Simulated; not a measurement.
# S2O8Co2, PBE: a self-consistent calculation at fixed positions

Program: an electronic-structure code (development build), plane waves with its own PAW datasets. The cell is strained, with displaced atoms. It was generated, and needn't be a real material.

## Input

Lengths are in Å, energies in eV and positions fractional. Keys for the starting density, mixing and convergence are left out.

```yaml
crystal:
  lattice:
    - [8.75007, -0.001104, 0.091804]
    - [-0.000853, 6.830465, -0.007406]
    - [-0.484387, -0.005151, 4.792367]
  atoms:
    - { symbol: S, position: [0.318197, 0.251857, 0.980778] }
    - { symbol: S, position: [0.678965, 0.749087, 0.019051] }
    - { symbol: O, position: [0.381002, 0.247692, 0.70879] }
    - { symbol: O, position: [0.619135, 0.748776, 0.292413] }
    - { symbol: Co, position: [0.002044, 0.001793, 0.997239], spin: 3.0 }
    - { symbol: Co, position: [0.999866, 0.497434, 1.2e-05], spin: 3.0 }
    - { symbol: O, position: [0.157086, 0.247593, 0.918949] }
    - { symbol: O, position: [0.8473, 0.750823, 0.079445] }
    - { symbol: O, position: [0.38545, 0.072724, 0.125064] }
    - { symbol: O, position: [0.621255, 0.56517, 0.883902] }
    - { symbol: O, position: [0.619844, 0.93171, 0.884289] }
    - { symbol: O, position: [0.379637, 0.429856, 0.115902] }
kpoints:
  mp_grid: { grid: [2, 3, 4], shift: [0.0, 0.0, 0.0] }
magnetization:
  spin_polarized: true
scf:
  occupations: { method: fermi_dirac }
hamiltonian:
  pseudopotentials: { kind: paw }
  xc: pbe
basis:
  ecutwfc: 420
```

## Result

- Free energy: -16578.9177 eV per cell, -1381.5765 eV per atom (its zero depends on the PAW datasets)
- Energy extrapolated to zero smearing: -16578.8384 eV per cell
- Valence electrons: 94
- k-points at the start of the run: 14
- Spin: collinear
- Total spin moment of the cell: about 6.0 μB

Electrons near each atom are the smooth valence density's integral over a sphere (radii in Å: S 1.32, O 0.95, Co 1.39). The spheres may overlap, only waves up to 11 Å⁻¹ are summed, and the values aren't ionic charges. The spin moments are the program's own, from other spheres that don't overlap.

| Atom | Electrons | Spin moment, μB |
|---|---|---|
| S 1 | 10.56 | -0.01 |
| S 2 | 10.24 | -0.01 |
| O 3 | 5.82 | 0.27 |
| O 4 | 5.82 | 0.26 |
| Co 5 | 15.72 | 1.99 |
| Co 6 | 15.71 | 2.00 |
| O 7 | 6.01 | 0.01 |
| O 8 | 5.91 | 0.02 |
| O 9 | 5.76 | 0.24 |
| O 10 | 5.80 | 0.18 |
| O 11 | 5.80 | 0.18 |
| O 12 | 5.84 | 0.17 |

Long-wave Fourier components of the smooth valence density, as the integral over the cell of the density times exp(-iG·r), in electrons:

| h k l | d, Å | Re | Im |
|---|---|---|---|
| 1 0 0 | 8.715 | 8.23 | -0.13 |
| 0 1 0 | 6.830 | -0.02 | -0.72 |
| 1 -1 0 | 5.377 | 30.6 | -0.15 |
| 1 1 0 | 5.375 | -30.6 | -0.27 |
| 0 0 1 | 4.797 | 59.5 | 0.08 |
| 1 0 -1 | 4.372 | 19.4 | -0.48 |
| 2 0 0 | 4.357 | 22.5 | -0.33 |
| 1 0 1 | 4.051 | 23.4 | 0.42 |
| 0 1 -1 | 3.930 | -9.91 | -0.69 |
| 0 1 1 | 3.922 | 9.46 | -0.33 |
| 1 1 -1 | 3.685 | -14.4 | -0.57 |
| 1 -1 -1 | 3.680 | 14.5 | -0.14 |
| 2 -1 0 | 3.674 | -13.0 | -0.14 |
| 2 1 0 | 3.673 | 13.7 | -0.58 |

This state isn't known to be the ground state.
